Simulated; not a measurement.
# As2Li6, PBE0: a self-consistent calculation at fixed positions

Program: an electronic-structure code (development build), plane waves with its own PAW datasets. The cell matches entry 1010288 of the Crystallography Open Database, at 0.992 times its volume per atom.

## Input

Lengths are in Å, energies in eV and positions fractional. Keys for the starting density, mixing and convergence are left out.

```yaml
crystal:
  lattice:
    - [2.187268, 3.788456, 0.0]
    - [-2.187268, 3.788456, 0.0]
    - [0.0, 0.0, 7.787811]
  atoms:
    - { symbol: As, position: [0.3333, 0.3334, 0.25] }
    - { symbol: As, position: [0.6666, 0.6667, 0.75] }
    - { symbol: Li, position: [0.0, 0.0, 0.25] }
    - { symbol: Li, position: [0.0, 0.0, 0.75] }
    - { symbol: Li, position: [0.3333, 0.3334, 0.597] }
    - { symbol: Li, position: [0.6666, 0.6667, 0.097] }
    - { symbol: Li, position: [0.3333, 0.3334, 0.903] }
    - { symbol: Li, position: [0.6667, 0.6667, 0.403] }
kpoints:
  mp_grid: { grid: [3, 3, 1], shift: [0, 0, 0] }
magnetization:
  spin_polarized: false
scf:
  occupations: { method: fermi_dirac }
hamiltonian:
  pseudopotentials: { kind: paw }
  xc: pbe0
basis:
  ecutwfc: 420
```

## Result

The hybrid ran on the mesh above. Its free energy and density were then corrected to a 5×5×3 mesh, by adding the change that a PBE run showed between the two meshes.

- Free energy: -10949.4002 eV per cell, -1368.6750 eV per atom (its zero depends on the PAW datasets)
- Valence electrons: 48
- k-points at the start of the run: 5
- Spin: not polarised

Electrons near each atom are the smooth valence density's integral over a sphere (radii in Å: As 1.40, Li 1.40). The spheres may overlap, only waves up to 11 Å⁻¹ are summed, and the values aren't ionic charges.

| Atom | Electrons |
|---|---|
| As 1 | 14.15 |
| As 2 | 14.15 |
| Li 3 | 2.87 |
| Li 4 | 2.87 |
| Li 5 | 2.69 |
| Li 6 | 2.69 |
| Li 7 | 2.69 |
| Li 8 | 2.69 |

Long-wave Fourier components of the smooth valence density, as its integral over the cell times exp(-iG·r), in electrons:

| h k l | d, Å | Re | Im |
|---|---|---|---|
| 0 0 2 | 3.894 | -25.0 | 0.00 |
| 1 0 0 | 3.788 | -11.7 | 0.00 |
| 0 1 0 | 3.788 | -11.7 | 0.00 |
| 1 1 0 | 3.788 | -11.7 | 0.00 |
| 1 0 1 | 3.407 | -15.1 | -0.01 |
| 1 0 -1 | 3.407 | 15.1 | 0.00 |
| 0 1 1 | 3.407 | -15.1 | 0.00 |
| 0 1 -1 | 3.407 | 15.1 | 0.00 |
| 1 1 1 | 3.407 | 15.1 | 0.00 |
| 1 1 -1 | 3.407 | -15.1 | 0.00 |
| 0 1 2 | 2.715 | 4.60 | 0.00 |
| 0 1 -2 | 2.715 | 4.60 | 0.00 |
| 1 0 2 | 2.715 | 4.60 | 0.00 |
| 1 0 -2 | 2.715 | 4.60 | 0.00 |

This state isn't known to be the ground state.
